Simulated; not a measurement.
# Ce2Ni2Se4, PBE +U: a self-consistent calculation at fixed positions

Program: an electronic-structure code (development build), plane waves with its own PAW datasets. The cell is a known structure type with other elements put in, then strained and with its atoms displaced. It was generated, and needn't be a real material.

## Input

Lengths are in Å, energies in eV and positions fractional. Keys for the starting density, mixing and convergence are left out.

```yaml
crystal:
  lattice:
    - [4.400798, -0.180224, -0.081144]
    - [2.420062, -5.843979, 0.022492]
    - [0.160498, 0.102342, -9.481347]
  atoms:
    - { symbol: Ce, position: [0.511369, 0.096863, 0.752117] }
    - { symbol: Ce, position: [0.567023, 0.861982, 0.229802] }
    - { symbol: Ni, position: [0.717738, 0.55494, 0.749567] }
    - { symbol: Ni, position: [0.307361, 0.408758, 0.251611] }
    - { symbol: Se, position: [0.121895, 0.696989, 0.941547] }
    - { symbol: Se, position: [0.889952, 0.313539, 0.438115] }
    - { symbol: Se, position: [0.854267, 0.309753, 0.072919] }
    - { symbol: Se, position: [0.188861, 0.689092, 0.558334] }
kpoints:
  mp_grid: { grid: [5, 3, 2], shift: [0.0, 0.5, 0.5] }
magnetization:
  spin_polarized: true
scf:
  occupations: { method: fermi_dirac }
hamiltonian:
  pseudopotentials: { kind: paw }
  xc: pbe
  hubbard:
    projectors: all-electron-ortho-atomic
    sites:
      - { species: Ce, l: f, u: 4.74, j: 0.79 }
      - { species: Ni, l: d, u: 7.69, j: 0.6 }
basis:
  ecutwfc: 420
```

## Result

- Free energy: -46704.3819 eV per cell, -5838.0477 eV per atom (its zero depends on the PAW datasets)
- Energy extrapolated to zero smearing: -46704.3144 eV per cell
- Valence electrons: 124
- k-points at the start of the run: 15
- Spin: collinear
- Total spin moment of the cell: about 4.2 μB

Electrons near each atom are the smooth valence density's integral over a sphere (radii in Å: Ce 1.40, Ni 1.38, Se 1.40). The spheres may overlap, only waves up to 11 Å⁻¹ are summed, and the values aren't ionic charges. The spin moments are the program's own, from other spheres that don't overlap.

| Atom | Electrons | Spin moment, μB |
|---|---|---|
| Ce 1 | 9.06 | 1.10 |
| Ce 2 | 9.06 | 1.09 |
| Ni 3 | 17.00 | 1.01 |
| Ni 4 | 17.06 | 0.99 |
| Se 5 | 14.77 | -0.04 |
| Se 6 | 14.76 | -0.07 |
| Se 7 | 14.78 | -0.05 |
| Se 8 | 14.74 | -0.06 |

Long-wave Fourier components of the smooth valence density, as its integral over the cell times exp(-iG·r), in electrons:

| h k l | d, Å | Re | Im |
|---|---|---|---|
| 0 0 1 | 9.475 | 0.81 | -1.51 |
| 0 1 0 | 5.739 | -37.4 | -1.38 |
| 0 1 -1 | 4.962 | 25.4 | 0.65 |
| 0 1 1 | 4.857 | -21.5 | 1.84 |
| 0 0 2 | 4.737 | -8.75 | -2.75 |
| 1 1 0 | 4.213 | 8.26 | -1.60 |
| 1 0 0 | 3.994 | 10.7 | 1.41 |
| 1 1 1 | 3.888 | 4.51 | 6.35 |
| 1 1 -1 | 3.812 | -8.23 | 0.88 |
| 1 0 1 | 3.737 | -10.8 | 4.31 |
| 0 1 -2 | 3.697 | 4.96 | 4.52 |
| 1 0 -1 | 3.627 | 13.2 | 4.93 |
| 0 1 2 | 3.611 | 5.50 | 3.67 |
| 1 1 2 | 3.190 | 26.0 | -4.66 |

This state isn't known to be the ground state. An open f shell has many self-consistent states, and a run often ends in a higher one.
